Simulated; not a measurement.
# O6Cr2, r2SCAN: a self-consistent calculation at fixed positions

Program: an electronic-structure code (development build), plane waves with its own PAW datasets. The cell is strained, with displaced atoms. It was generated, and needn't be a real material.

## Input

Lengths are in Å, energies in eV and positions fractional. Keys for the starting density, mixing and convergence are left out.

```yaml
crystal:
  lattice:
    - [2.37423581, 4.1696069, -0.02040486]
    - [2.38307835, -4.17455571, -0.01066478]
    - [0.03725892, 0.00653702, -5.71367002]
  atoms:
    - { symbol: O, position: [0.14531882, 0.45821989, 0.75260955] }
    - { symbol: O, position: [0.46824852, 0.1439102, 0.25208163] }
    - { symbol: Cr, position: [0.90348424, 0.08696864, 0.75421743] }
    - { symbol: Cr, position: [0.07799544, 0.90679539, 0.2452956] }
    - { symbol: O, position: [0.89251097, 0.89853507, 0.98829799] }
    - { symbol: O, position: [0.8748896, 0.87269783, 0.50033659] }
    - { symbol: O, position: [0.64892854, 0.20375473, 0.75477759] }
    - { symbol: O, position: [0.21613688, 0.65730453, 0.24824027] }
kpoints:
  mp_grid: { grid: [4, 4, 3], shift: [0.0, 0.5, 0.0] }
magnetization:
  spin_polarized: false
scf:
  occupations: { method: fermi_dirac }
  lower_state_search: "off"
hamiltonian:
  pseudopotentials: { kind: paw }
  xc: r2scan
basis:
  ecutwfc: 500
```

## Result

- Free energy: -10170.3132 eV per cell, -1271.2892 eV per atom (its zero depends on the PAW datasets)
- Energy extrapolated to zero smearing: -10170.3064 eV per cell
- Valence electrons: 64
- k-points at the start of the run: 24
- Spin: not polarised

Electrons near each atom are the smooth valence density's integral over a sphere (radii in Å: O 0.95, Cr 1.40). The spheres may overlap, only waves up to 11 Å⁻¹ are summed, and the values aren't ionic charges.

| Atom | Electrons |
|---|---|
| O 1 | 5.71 |
| O 2 | 5.61 |
| Cr 3 | 17.26 |
| Cr 4 | 16.34 |
| O 5 | 5.94 |
| O 6 | 5.80 |
| O 7 | 5.68 |
| O 8 | 5.59 |

Long-wave Fourier components of the smooth valence density, as the integral over the cell of the density times exp(-iG·r), in electrons:

| h k l | d, Å | Re | Im |
|---|---|---|---|
| 0 0 1 | 5.713 | 0.88 | 0.45 |
| 1 -1 0 | 4.172 | 5.81 | 0.77 |
| 0 1 0 | 4.136 | 22.7 | 1.09 |
| 1 0 0 | 4.129 | 22.0 | 1.95 |
| 1 -1 1 | 3.373 | -22.8 | 0.29 |
| 0 1 1 | 3.367 | 17.1 | -3.65 |
| 1 0 1 | 3.366 | -15.2 | 3.03 |
| 1 -1 -1 | 3.366 | 22.8 | 0.40 |
| 0 1 -1 | 3.334 | -15.3 | 2.37 |
| 1 0 -1 | 3.327 | 16.7 | -3.77 |
| 0 0 2 | 2.857 | -26.0 | 1.02 |
| 1 -2 0 | 2.403 | 9.02 | -13.3 |
| 2 -1 0 | 2.399 | 10.3 | 13.1 |
| 1 1 0 | 2.378 | 15.4 | 18.6 |

This state isn't known to be the ground state. Spin polarisation was switched off, and a magnetic state may lie much lower.
